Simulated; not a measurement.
# Ni3Ti, HSE06: a self-consistent calculation at fixed positions

Program: an electronic-structure code (development build), plane waves with its own PAW datasets. The cell is a known structure type with other elements put in, at an estimated volume. It was generated, and needn't be a real material.

## Input

Lengths are in Å, energies in eV and positions fractional. Keys for the starting density, mixing and convergence are left out.

```yaml
crystal:
  lattice:
    - [3.583604, 0.0, 0.0]
    - [0.0, 3.583604, 0.0]
    - [0.0, 0.0, 3.583604]
  atoms:
    - { symbol: Ni, position: [0.0, 0.5, 0.5], spin: 2.0 }
    - { symbol: Ni, position: [0.5, 0.0, 0.5], spin: 2.0 }
    - { symbol: Ni, position: [0.5, 0.5, 0.0], spin: 2.0 }
    - { symbol: Ti, position: [0.0, 0.0, 0.0], spin: 1.0 }
kpoints:
  mp_grid: { grid: [3, 3, 3], shift: [0, 0, 0] }
magnetization:
  spin_polarized: true
scf:
  occupations: { method: fermi_dirac }
hamiltonian:
  pseudopotentials: { kind: paw }
  xc: hse06
basis:
  ecutwfc: 420
```

## Result

The hybrid ran on the mesh above. Its free energy and density were then corrected to a 5×5×5 mesh, by adding the change that a PBE run showed between the two meshes.

- Free energy: -20013.6153 eV per cell, -5003.4038 eV per atom (its zero depends on the PAW datasets)
- Valence electrons: 66
- k-points at the start of the run: 4
- Spin: collinear, with every site's spin moment under 0.01 μB

Electrons near each atom are the smooth valence density's integral over a sphere (radii in Å: Ni 1.38, Ti 1.40). The spheres may overlap, only waves up to 11 Å⁻¹ are summed, and the values aren't ionic charges.

| Atom | Electrons |
|---|---|
| Ni 1 | 18.05 |
| Ni 2 | 18.05 |
| Ni 3 | 18.05 |
| Ti 4 | 11.18 |

Long-wave Fourier components of the smooth valence density, as the integral over the cell of the density times exp(-iG·r), in electrons:

| h k l | d, Å | Re | Im |
|---|---|---|---|
| 0 0 1 | 3.584 | -6.57 | 0.00 |
| 0 1 0 | 3.584 | -6.57 | 0.00 |
| 1 0 0 | 3.584 | -6.57 | 0.00 |
| 0 1 1 | 2.534 | -6.28 | 0.00 |
| 0 1 -1 | 2.534 | -6.28 | 0.00 |
| 1 0 1 | 2.534 | -6.28 | 0.00 |
| 1 0 -1 | 2.534 | -6.28 | 0.00 |
| 1 1 0 | 2.534 | -6.28 | 0.00 |
| 1 -1 0 | 2.534 | -6.28 | 0.00 |
| 1 1 1 | 2.069 | 37.2 | 0.00 |
| 1 1 -1 | 2.069 | 37.2 | 0.00 |
| 1 -1 1 | 2.069 | 37.2 | 0.00 |
| 1 -1 -1 | 2.069 | 37.2 | 0.00 |
| 0 0 2 | 1.792 | 32.6 | 0.00 |

This state isn't known to be the ground state.
